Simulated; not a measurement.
# Cd6, PBEsol: a self-consistent calculation at fixed positions

Program: an electronic-structure code (development build), plane waves with its own PAW datasets. The cell is a known structure type with other elements put in, at an estimated volume. It was generated, and needn't be a real material.

## Input

Lengths are in Å, energies in eV and positions fractional. Keys for the starting density, mixing and convergence are left out.

```yaml
crystal:
  lattice:
    - [6.141684, 0.0, 0.0]
    - [0.0, 6.675533, 0.0]
    - [-2.75488, 0.0, 6.073101]
  atoms:
    - { symbol: Cd, position: [0.0, 0.0, 0.0] }
    - { symbol: Cd, position: [0.0, 0.5, 0.5] }
    - { symbol: Cd, position: [0.425, 0.36, 0.265] }
    - { symbol: Cd, position: [0.575, 0.86, 0.235] }
    - { symbol: Cd, position: [0.575, 0.64, 0.735] }
    - { symbol: Cd, position: [0.425, 0.14, 0.765] }
kpoints:
  mp_grid: { grid: [3, 3, 3], shift: [0.0, 0.5, 0.5] }
magnetization:
  spin_polarized: false
scf:
  occupations: { method: fermi_dirac }
  lower_state_search: "off"
hamiltonian:
  pseudopotentials: { kind: paw }
  xc: pbesol
basis:
  ecutwfc: 420
```

## Result

- Free energy: -49100.6902 eV per cell, -8183.4484 eV per atom (its zero depends on the PAW datasets)
- Energy extrapolated to zero smearing: -49100.6819 eV per cell
- Valence electrons: 120
- k-points at the start of the run: 10
- Spin: not polarised

Electrons near each atom are the smooth valence density's integral over a sphere (radii in Å: Cd 1.40). The spheres may overlap, only waves up to 11 Å⁻¹ are summed, and the values aren't ionic charges.

| Atom | Electrons |
|---|---|
| Cd 1 | 18.57 |
| Cd 2 | 18.57 |
| Cd 3 | 18.57 |
| Cd 4 | 18.57 |
| Cd 5 | 18.57 |
| Cd 6 | 18.57 |

Long-wave Fourier components of the smooth valence density, as its integral over the cell times exp(-iG·r), in electrons:

| h k l | d, Å | Re | Im |
|---|---|---|---|
| 1 0 0 | 5.593 | -27.4 | 0.00 |
| 0 1 1 | 4.492 | 36.9 | 0.00 |
| 0 1 -1 | 4.492 | 36.9 | 0.00 |
| 1 1 0 | 4.287 | -22.6 | 0.00 |
| 1 -1 0 | 4.287 | 22.6 | 0.00 |
| 1 1 -1 | 4.181 | 10.1 | 0.00 |
| 1 -1 -1 | 4.181 | 10.1 | 0.00 |
| 0 2 0 | 3.338 | 18.0 | 0.00 |
| 1 0 -2 | 3.301 | 73.7 | 0.00 |
| 1 1 1 | 3.074 | 40.1 | 0.00 |
| 1 -1 1 | 3.074 | 40.1 | 0.00 |
| 0 0 2 | 3.037 | -26.1 | 0.00 |
| 1 1 -2 | 2.959 | 25.2 | 0.00 |
| 1 -1 -2 | 2.959 | -25.2 | 0.00 |

This state isn't known to be the ground state.
